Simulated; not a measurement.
# ClCa3N, a composed functional: a self-consistent calculation at fixed positions

Program: an electronic-structure code (development build), plane waves with its own PAW datasets. The cell is a crystal's, with a point defect. It was generated, and needn't be a real material.

## Input

Lengths are in Å, energies in eV and positions fractional. Keys for the starting density, mixing and convergence are left out.

```yaml
crystal:
  lattice:
    - [4.84036, 0.056265, -0.031642]
    - [0.056265, 4.717819, 0.046086]
    - [-0.031642, 0.046086, 4.630615]
  atoms:
    - { symbol: Cl, position: [0.470211, 0.471517, 0.488816] }
    - { symbol: Ca, position: [0.002195, 0.017017, 0.005254] }
    - { symbol: "N", position: [0.991644, 0.500408, 0.455921] }
    - { symbol: Ca, position: [0.468924, 0.972912, 0.496811] }
    - { symbol: Ca, position: [0.494389, 0.480329, 0.004669] }
kpoints:
  mp_grid: { grid: [4, 4, 4], shift: [0.5, 0.5, 0.0] }
magnetization:
  spin_polarized: false
scf:
  occupations: { method: fermi_dirac }
  lower_state_search: "off"
hamiltonian:
  pseudopotentials: { kind: paw }
  xc: { exchange: r2scan, correlation: pbe }
basis:
  ecutwfc: 500
```

## Result

- Free energy: -6930.5124 eV per cell, -1386.1025 eV per atom (its zero depends on the PAW datasets)
- Energy extrapolated to zero smearing: -6930.4439 eV per cell
- Valence electrons: 42
- k-points at the start of the run: 32
- Spin: not polarised

Electrons near each atom are the smooth valence density's integral over a sphere (radii in Å: Cl 1.28, Ca 1.40, N 1.02). The spheres may overlap, only waves up to 11 Å⁻¹ are summed, and the values aren't ionic charges.

| Atom | Electrons |
|---|---|
| Cl 1 | 6.64 |
| Ca 2 | 8.41 |
| N 3 | 4.40 |
| Ca 4 | 8.80 |
| Ca 5 | 8.87 |

Long-wave Fourier components of the smooth valence density, as its integral over the cell times exp(-iG·r), in electrons:

| h k l | d, Å | Re | Im |
|---|---|---|---|
| 1 0 0 | 4.839 | -8.58 | -2.60 |
| 0 1 0 | 4.716 | -2.19 | -1.35 |
| 0 0 1 | 4.630 | -1.95 | -2.20 |
| 1 1 0 | 3.418 | 6.31 | -0.72 |
| 1 0 -1 | 3.368 | 6.16 | 2.09 |
| 1 -1 0 | 3.338 | 6.07 | -0.35 |
| 0 1 1 | 3.337 | 1.63 | -0.52 |
| 1 0 1 | 3.322 | 6.01 | 0.74 |
| 0 1 -1 | 3.271 | 1.72 | -2.84 |
| 1 1 1 | 2.756 | 15.1 | 1.52 |
| 1 1 -1 | 2.744 | 15.1 | 0.70 |
| 1 -1 -1 | 2.738 | 15.3 | -0.08 |
| 1 -1 1 | 2.678 | 14.9 | 0.68 |
| 2 0 0 | 2.420 | 18.9 | 3.25 |

This state isn't known to be the ground state.
